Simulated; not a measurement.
# Ba2PdO3, a composed functional: a self-consistent calculation at fixed positions

Program: an electronic-structure code (development build), plane waves with its own PAW datasets. The cell is strained, with displaced atoms. It was generated, and needn't be a real material.

## Input

Lengths are in Å, energies in eV and positions fractional. Keys for the starting density, mixing and convergence are left out.

```yaml
crystal:
  lattice:
    - [0.002912, -0.01477, 3.821488]
    - [-0.01612, -4.058044, 0.015709]
    - [6.630413, 2.06275, -1.913538]
  atoms:
    - { symbol: Ba, position: [0.331656, 0.313053, 0.697349] }
    - { symbol: Ba, position: [0.670145, 0.684323, 0.318069] }
    - { symbol: Pd, position: [0.986672, 0.007575, 0.00469], spin: 1.0 }
    - { symbol: O, position: [0.990678, 0.540434, 0.993707] }
    - { symbol: O, position: [0.169056, 0.118937, 0.299542] }
    - { symbol: O, position: [0.834684, 0.875713, 0.667257] }
kpoints:
  mp_grid: { grid: [3, 3, 2], shift: [0, 0, 0] }
magnetization:
  spin_polarized: true
scf:
  occupations: { method: fermi_dirac }
hamiltonian:
  pseudopotentials: { kind: paw }
  xc:
    exchange: pbe
    correlation: pbe
    exx: { coeff: 0.486, omega: 0.101 }
basis:
  ecutwfc: 420
```

## Result

The hybrid ran on the mesh above. Its free energy and density were then corrected to a 5×5×3 mesh, by adding the change that a PBE run showed between the two meshes.

- Free energy: -20601.0494 eV per cell, -3433.5082 eV per atom (its zero depends on the PAW datasets)
- Valence electrons: 56
- k-points at the start of the run: 10
- Spin: collinear, with every site's spin moment under 0.01 μB

Electrons near each atom are the smooth valence density's integral over a sphere (radii in Å: Ba 1.40, Pd 1.40, O 0.95). The spheres may overlap, only waves up to 11 Å⁻¹ are summed, and the values aren't ionic charges.

| Atom | Electrons |
|---|---|
| Ba 1 | 7.43 |
| Ba 2 | 7.48 |
| Pd 3 | 17.61 |
| O 4 | 5.77 |
| O 5 | 5.73 |
| O 6 | 5.73 |

Long-wave Fourier components of the smooth valence density, as its integral over the cell times exp(-iG·r), in electrons:

| h k l | d, Å | Re | Im |
|---|---|---|---|
| 0 0 1 | 6.624 | 11.7 | -0.47 |
| 0 1 -1 | 3.889 | 4.97 | 0.52 |
| 0 1 0 | 3.871 | 12.1 | 0.78 |
| 1 0 0 | 3.673 | 18.7 | 1.42 |
| 1 0 -1 | 3.670 | 18.2 | 0.59 |
| 0 0 2 | 3.312 | 4.81 | -1.14 |
| 0 1 -2 | 3.000 | 4.57 | 4.05 |
| 0 1 1 | 2.976 | 5.40 | -1.21 |
| 1 0 1 | 2.892 | 13.0 | -0.09 |
| 1 0 -2 | 2.887 | 13.0 | 3.93 |
| 1 1 -1 | 2.793 | 21.0 | 1.15 |
| 1 -1 0 | 2.771 | 20.8 | -0.21 |
| 1 1 -2 | 2.577 | 1.10 | 2.93 |
| 1 1 0 | 2.569 | 1.03 | 1.13 |

This state isn't known to be the ground state.
